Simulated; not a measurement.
# VIn, PBE with spin-orbit coupling: a self-consistent calculation at fixed positions

Program: an electronic-structure code (development build), plane waves with its own PAW datasets. The cell is a known structure type with other elements put in, then strained and with its atoms displaced. It was generated, and needn't be a real material.

## Input

Lengths are in Å, energies in eV and positions fractional. Keys for the starting density, mixing and convergence are left out.

```yaml
crystal:
  lattice:
    - [0.024171, 2.671203, 2.719856]
    - [2.753465, 0.011739, 2.732288]
    - [2.753759, 2.683929, 0.011446]
  atoms:
    - { symbol: V, position: [0.461368, 0.526842, 0.483814] }
    - { symbol: In, position: [0.983943, 0.028044, 0.987375] }
kpoints:
  mp_grid: { grid: [6, 6, 6], shift: [0.0, 0.0, 0.5] }
magnetization:
  noncollinear: true
  spin_orbit: true
scf:
  occupations: { method: fermi_dirac }
hamiltonian:
  pseudopotentials: { kind: paw_fr }
  xc: pbe
basis:
  ecutwfc: 420
```

## Result

- Free energy: -8510.6254 eV per cell, -4255.3127 eV per atom (its zero depends on the PAW datasets)
- Energy extrapolated to zero smearing: -8510.5940 eV per cell
- Valence electrons: 26
- k-points at the start of the run: 108
- Spin: spinor wavefunctions, with every site's spin moment under 0.01 μB

Electrons near each atom are the smooth valence density's integral over a sphere (radii in Å: V 1.40, In 1.40). The spheres may overlap, only waves up to 11 Å⁻¹ are summed, and the values aren't ionic charges.

| Atom | Electrons |
|---|---|
| V 1 | 11.99 |
| In 2 | 11.76 |

Long-wave Fourier components of the smooth valence density, as its integral over the cell times exp(-iG·r), in electrons:

| h k l | d, Å | Re | Im |
|---|---|---|---|
| 1 1 1 | 3.148 | -0.56 | -1.48 |
| 0 0 1 | 3.131 | -0.68 | -0.25 |
| 0 1 0 | 3.130 | -0.70 | 0.06 |
| 1 0 0 | 3.111 | -0.49 | -1.27 |
| 0 1 1 | 2.741 | 14.6 | -1.19 |
| 1 1 0 | 2.720 | 14.5 | 0.05 |
| 1 0 1 | 2.672 | 13.7 | 3.75 |
| 1 2 1 | 1.939 | 9.99 | -0.73 |
| 1 0 -1 | 1.923 | 9.89 | 0.87 |
| 1 1 2 | 1.922 | 9.69 | 1.87 |
| 0 1 -1 | 1.907 | 9.46 | -2.56 |
| 2 1 1 | 1.906 | 9.31 | 2.66 |
| 1 -1 0 | 1.905 | 9.18 | 3.37 |
| 1 2 2 | 1.656 | -1.07 | -0.82 |

This state isn't known to be the ground state.
